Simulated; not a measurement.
# Al3Si2Tb2, PBE +U: a self-consistent calculation at fixed positions

Program: an electronic-structure code (development build), plane waves with its own PAW datasets. The cell is strained, with displaced atoms. It was generated, and needn't be a real material.

## Input

Lengths are in Å, energies in eV and positions fractional. Keys for the starting density, mixing and convergence are left out.

```yaml
crystal:
  lattice:
    - [0.014746, 4.053306, -0.030506]
    - [5.046177, -2.008066, 0.001215]
    - [1.281104, 0.053592, -6.532946]
  atoms:
    - { symbol: Al, position: [0.023022, 0.014981, 0.996801] }
    - { symbol: Al, position: [0.279909, 0.616361, 0.859285] }
    - { symbol: Al, position: [0.725735, 0.383794, 0.120897] }
    - { symbol: Si, position: [0.073366, 0.17393, 0.355697] }
    - { symbol: Si, position: [0.915814, 0.839698, 0.646404] }
    - { symbol: Tb, position: [0.608136, 0.230097, 0.672589], spin: 6.0 }
    - { symbol: Tb, position: [0.361456, 0.764247, 0.316557], spin: -6.0 }
kpoints:
  mp_grid: { grid: [5, 4, 3], shift: [0.0, 0.0, 0.0] }
magnetization:
  spin_polarized: true
scf:
  occupations: { method: tetrahedron }
hamiltonian:
  pseudopotentials: { kind: paw }
  xc: pbe
  hubbard:
    projectors: all-electron-ortho-atomic
    sites: [{ species: Tb, l: f, u: 6.82, j: 0.43 }]
basis:
  ecutwfc: 420
```

## Result

- Free energy: -22774.3351 eV per cell, -3253.4764 eV per atom (its zero depends on the PAW datasets)
- Valence electrons: 55
- k-points at the start of the run: 31
- Spin: collinear
- Total spin moment of the cell: about 0.0 μB

Electrons near each atom are the smooth valence density's integral over a sphere (radii in Å: Al 1.40, Si 1.40, Tb 1.40). The spheres may overlap, only waves up to 11 Å⁻¹ are summed, and the values aren't ionic charges. The spin moments are the program's own, from other spheres that don't overlap.

| Atom | Electrons | Spin moment, μB |
|---|---|---|
| Al 1 | 2.12 | 0.00 |
| Al 2 | 2.14 | 0.00 |
| Al 3 | 2.12 | 0.00 |
| Si 4 | 3.59 | 0.00 |
| Si 5 | 3.60 | 0.00 |
| Tb 6 | 16.86 | 6.08 |
| Tb 7 | 16.82 | -6.09 |

Long-wave Fourier components of the smooth valence density, as its integral over the cell times exp(-iG·r), in electrons:

| h k l | d, Å | Re | Im |
|---|---|---|---|
| 0 0 1 | 6.529 | -13.3 | -0.25 |
| 0 1 0 | 4.956 | 5.00 | -0.21 |
| 0 1 1 | 4.381 | 18.8 | 1.24 |
| 1 0 0 | 3.757 | -15.1 | -1.87 |
| 1 -1 0 | 3.746 | -17.6 | -1.42 |
| 0 1 -1 | 3.622 | -22.5 | 0.25 |
| 1 0 1 | 3.388 | -8.87 | -1.19 |
| 1 -1 -1 | 3.336 | -7.41 | -0.57 |
| 0 0 2 | 3.264 | -15.2 | -1.01 |
| 1 -1 1 | 3.168 | 20.7 | 2.32 |
| 1 0 -1 | 3.139 | 21.5 | 1.34 |
| 0 1 2 | 3.009 | -17.9 | -1.88 |
| 1 0 2 | 2.579 | 20.5 | 3.25 |
| 1 1 0 | 2.566 | 12.7 | 1.33 |

This state isn't known to be the ground state. An open f shell has many self-consistent states, and a run often ends in a higher one.
